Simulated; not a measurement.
# Tm2Se4Na2, PBE +U: a self-consistent calculation at fixed positions

Program: an electronic-structure code (development build), plane waves with its own PAW datasets. The cell is a known structure type with other elements put in, at an estimated volume. It was generated, and needn't be a real material.

## Input

Lengths are in Å, energies in eV and positions fractional. Keys for the starting density, mixing and convergence are left out.

```yaml
crystal:
  lattice:
    - [2.00132967, 1.15547073, 6.76352757]
    - [-2.00132967, 3.46640325, 0.0]
    - [2.00132967, 5.77733576, -6.76352757]
  atoms:
    - { symbol: Tm, position: [0.0, 0.0, 0.0], spin: 2.0 }
    - { symbol: Tm, position: [0.5, 0.0, 0.5], spin: 2.0 }
    - { symbol: Se, position: [0.01432, 0.25716, 0.24284] }
    - { symbol: Se, position: [0.51432, 0.25716, 0.74284] }
    - { symbol: Se, position: [0.48568, 0.74284, 0.25716] }
    - { symbol: Se, position: [0.98568, 0.74284, 0.75716] }
    - { symbol: Na, position: [0.0, 0.5, 0.5] }
    - { symbol: Na, position: [0.5, 0.5, 0.0] }
kpoints:
  mp_grid: { grid: [3, 5, 3], shift: [0.0, 0.5, 0.5] }
magnetization:
  spin_polarized: true
scf:
  occupations: { method: fermi_dirac }
hamiltonian:
  pseudopotentials: { kind: paw }
  xc: pbe
  hubbard:
    projectors: all-electron-ortho-atomic
    sites: [{ species: Tm, l: f, u: 5.79, j: 0.55 }]
total_charge: 2
basis:
  ecutwfc: 420
```

## Result

- Free energy: -50699.6571 eV per cell, -6337.4571 eV per atom (its zero depends on the PAW datasets)
- Energy extrapolated to zero smearing: -50699.5640 eV per cell
- Valence electrons: 126
- k-points at the start of the run: 23
- Spin: collinear
- Total spin moment of the cell: about 3.6 μB

Electrons near each atom are the smooth valence density's integral over a sphere (radii in Å: Tm 1.40, Se 1.40, Na 1.40). The spheres may overlap, only waves up to 11 Å⁻¹ are summed, and the values aren't ionic charges. The spin moments are the program's own, from other spheres that don't overlap.

| Atom | Electrons | Spin moment, μB |
|---|---|---|
| Tm 1 | 20.62 | 1.98 |
| Tm 2 | 20.62 | 1.98 |
| Se 3 | 14.95 | -0.06 |
| Se 4 | 14.95 | -0.06 |
| Se 5 | 14.95 | -0.06 |
| Se 6 | 14.95 | -0.06 |
| Na 7 | 8.20 | 0.00 |
| Na 8 | 8.20 | 0.00 |

Long-wave Fourier components of the smooth valence density, as its integral over the cell times exp(-iG·r), in electrons:

| h k l | d, Å | Re | Im |
|---|---|---|---|
| 1 0 -1 | 6.763 | 32.9 | 0.00 |
| 1 0 1 | 3.417 | 17.1 | 0.00 |
| 0 1 0 | 3.417 | 17.1 | 0.00 |
| 0 1 2 | 3.417 | 17.1 | 0.00 |
| 2 0 -2 | 3.382 | 2.03 | 0.00 |
| 0 0 2 | 3.280 | 0.59 | 0.00 |
| 1 1 1 | 3.280 | 0.56 | 0.00 |
| 1 -1 -1 | 3.280 | 0.60 | 0.00 |
| 2 0 0 | 2.862 | 84.8 | 0.00 |
| 1 1 -1 | 2.862 | 84.7 | 0.00 |
| 1 -1 -3 | 2.862 | 84.8 | 0.00 |
| 2 1 0 | 2.636 | 7.10 | 0.00 |
| 2 -1 -2 | 2.636 | 7.12 | 0.00 |
| 1 0 -3 | 2.636 | 7.10 | 0.00 |

This state isn't known to be the ground state. An open f shell has many self-consistent states, and a run often ends in a higher one.
